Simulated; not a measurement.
# O4Zr4V4, PBE +U: a self-consistent calculation at fixed positions

Program: an electronic-structure code (development build), plane waves with its own PAW datasets. The cell is a known structure type with other elements put in, at an estimated volume. It was generated, and needn't be a real material.

## Input

Lengths are in Å, energies in eV and positions fractional. Keys for the starting density, mixing and convergence are left out.

```yaml
crystal:
  lattice:
    - [0.0, 0.0, 4.54199881]
    - [4.31344084, -4.31344084, 2.27099991]
    - [4.31344084, 4.31344084, -2.27099991]
  atoms:
    - { symbol: O, position: [0.75, 0.18, 0.18] }
    - { symbol: O, position: [0.07, 0.18, 0.82] }
    - { symbol: O, position: [0.75, 0.82, 0.82] }
    - { symbol: O, position: [0.43, 0.82, 0.18] }
    - { symbol: Zr, position: [0.25, 0.18, 0.18] }
    - { symbol: Zr, position: [0.57, 0.18, 0.82] }
    - { symbol: Zr, position: [0.25, 0.82, 0.82] }
    - { symbol: Zr, position: [0.93, 0.82, 0.18] }
    - { symbol: V, position: [0.897, 0.203, 0.497] }
    - { symbol: V, position: [0.9, 0.497, 0.797] }
    - { symbol: V, position: [0.603, 0.797, 0.503] }
    - { symbol: V, position: [0.6, 0.503, 0.203] }
kpoints:
  mp_grid: { grid: [5, 3, 3], shift: [0.5, 0.5, 0.5] }
magnetization:
  spin_polarized: true
scf:
  occupations: { method: fermi_dirac }
hamiltonian:
  pseudopotentials: { kind: paw }
  xc: pbe
  hubbard:
    projectors: all-electron-ortho-atomic
    sites: [{ species: V, l: d, u_eff: 4.28 }]
basis:
  ecutwfc: 420
```

## Result

- Free energy: -30645.9922 eV per cell, -2553.8327 eV per atom (its zero depends on the PAW datasets)
- Energy extrapolated to zero smearing: -30645.8805 eV per cell
- Valence electrons: 124
- k-points at the start of the run: 23 (the crystal's symmetry wasn't imposed)
- Spin: collinear
- Total spin moment of the cell: about 0.0 μB

Electrons near each atom are the smooth valence density's integral over a sphere (radii in Å: O 0.95, Zr 1.40, V 1.40). The spheres may overlap, only waves up to 11 Å⁻¹ are summed, and the values aren't ionic charges. The spin moments are the program's own, from other spheres that don't overlap.

| Atom | Electrons | Spin moment, μB |
|---|---|---|
| O 1 | 5.88 | -0.01 |
| O 2 | 5.88 | 0.00 |
| O 3 | 5.88 | 0.01 |
| O 4 | 5.88 | 0.00 |
| Zr 5 | 10.30 | 0.10 |
| Zr 6 | 10.29 | 0.00 |
| Zr 7 | 10.30 | -0.10 |
| Zr 8 | 10.29 | 0.00 |
| V 9 | 12.64 | -1.98 |
| V 10 | 12.64 | 1.99 |
| V 11 | 12.64 | 1.98 |
| V 12 | 12.64 | -1.99 |

Long-wave Fourier components of the smooth valence density, as its integral over the cell times exp(-iG·r), in electrons:

| h k l | d, Å | Re | Im |
|---|---|---|---|
| 0 0 1 | 6.100 | 9.76 | 0.00 |
| 0 1 0 | 6.100 | 9.76 | 0.00 |
| 0 1 1 | 4.313 | -2.33 | 0.00 |
| 0 1 -1 | 4.313 | -2.37 | 0.00 |
| 1 1 -1 | 4.019 | 0.00 | 20.4 |
| 1 0 -1 | 4.019 | 0.00 | -20.4 |
| 1 1 0 | 4.019 | 0.00 | -20.4 |
| 1 0 0 | 4.019 | 0.00 | 20.4 |
| 0 0 2 | 3.050 | -23.3 | 0.00 |
| 0 2 0 | 3.050 | -23.3 | 0.00 |
| 1 1 -2 | 2.941 | 0.00 | 2.36 |
| 1 2 -1 | 2.941 | 0.00 | 3.01 |
| 1 0 -2 | 2.941 | 0.00 | -2.98 |
| 1 2 0 | 2.941 | 0.00 | -2.32 |

This state isn't known to be the ground state.
